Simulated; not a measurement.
# W2Sn2B2, PBE: a self-consistent calculation at fixed positions

Program: an electronic-structure code (development build), plane waves with its own PAW datasets. The cell is a known structure type with other elements put in, then strained and with its atoms displaced. It was generated, and needn't be a real material.

## Input

Lengths are in Å, energies in eV and positions fractional. Keys for the starting density, mixing and convergence are left out.

```yaml
crystal:
  lattice:
    - [3.4778, -0.018796, 6.5e-05]
    - [1.779719, -7.599037, -0.036929]
    - [-6.3e-05, -0.01649, -3.394112]
  atoms:
    - { symbol: W, position: [0.939947, 0.200374, 0.779764] }
    - { symbol: W, position: [0.122215, 0.826491, 0.251259] }
    - { symbol: Sn, position: [0.331378, 0.370692, 0.349253] }
    - { symbol: Sn, position: [0.661137, 0.609597, 0.703285] }
    - { symbol: B, position: [0.48681, 0.0634, 0.262388] }
    - { symbol: B, position: [0.534384, 0.951883, 0.642707] }
kpoints:
  mp_grid: { grid: [5, 3, 5], shift: [0.0, 0.0, 0.0] }
magnetization:
  spin_polarized: false
scf:
  occupations: { method: gaussian, width: 0.2457 }
  lower_state_search: "off"
hamiltonian:
  pseudopotentials: { kind: paw }
  xc: pbe
basis:
  ecutwfc: 420
```

## Result

- Free energy: -33125.0384 eV per cell, -5520.8397 eV per atom (its zero depends on the PAW datasets)
- Energy extrapolated to zero smearing: -33124.9802 eV per cell
- Valence electrons: 62
- k-points at the start of the run: 38
- Spin: not polarised

Electrons near each atom are the smooth valence density's integral over a sphere (radii in Å: W 1.40, Sn 1.40, B 1.15). The spheres may overlap, only waves up to 11 Å⁻¹ are summed, and the values aren't ionic charges.

| Atom | Electrons |
|---|---|
| W 1 | 12.44 |
| W 2 | 12.33 |
| Sn 3 | 12.74 |
| Sn 4 | 12.50 |
| B 5 | 3.10 |
| B 6 | 3.07 |

Long-wave Fourier components of the smooth valence density, as its integral over the cell times exp(-iG·r), in electrons:

| h k l | d, Å | Re | Im |
|---|---|---|---|
| 0 1 0 | 7.589 | -3.86 | -2.20 |
| 0 2 0 | 3.795 | -8.57 | 2.11 |
| 1 1 0 | 3.398 | 6.21 | -3.83 |
| 0 0 1 | 3.394 | -7.61 | 0.81 |
| 1 0 0 | 3.382 | 1.36 | -2.76 |
| 0 1 1 | 3.110 | 7.55 | -2.65 |
| 0 1 -1 | 3.087 | 1.73 | 3.35 |
| 1 2 0 | 2.880 | 7.93 | 3.30 |
| 1 -1 0 | 2.852 | 10.3 | -0.21 |
| 0 2 1 | 2.542 | 17.6 | -2.99 |
| 0 3 0 | 2.530 | -0.84 | 4.20 |
| 0 2 -1 | 2.518 | -20.5 | -3.20 |
| 1 1 1 | 2.404 | 20.1 | -3.36 |
| 1 1 -1 | 2.399 | -14.7 | -1.71 |

This state isn't known to be the ground state.
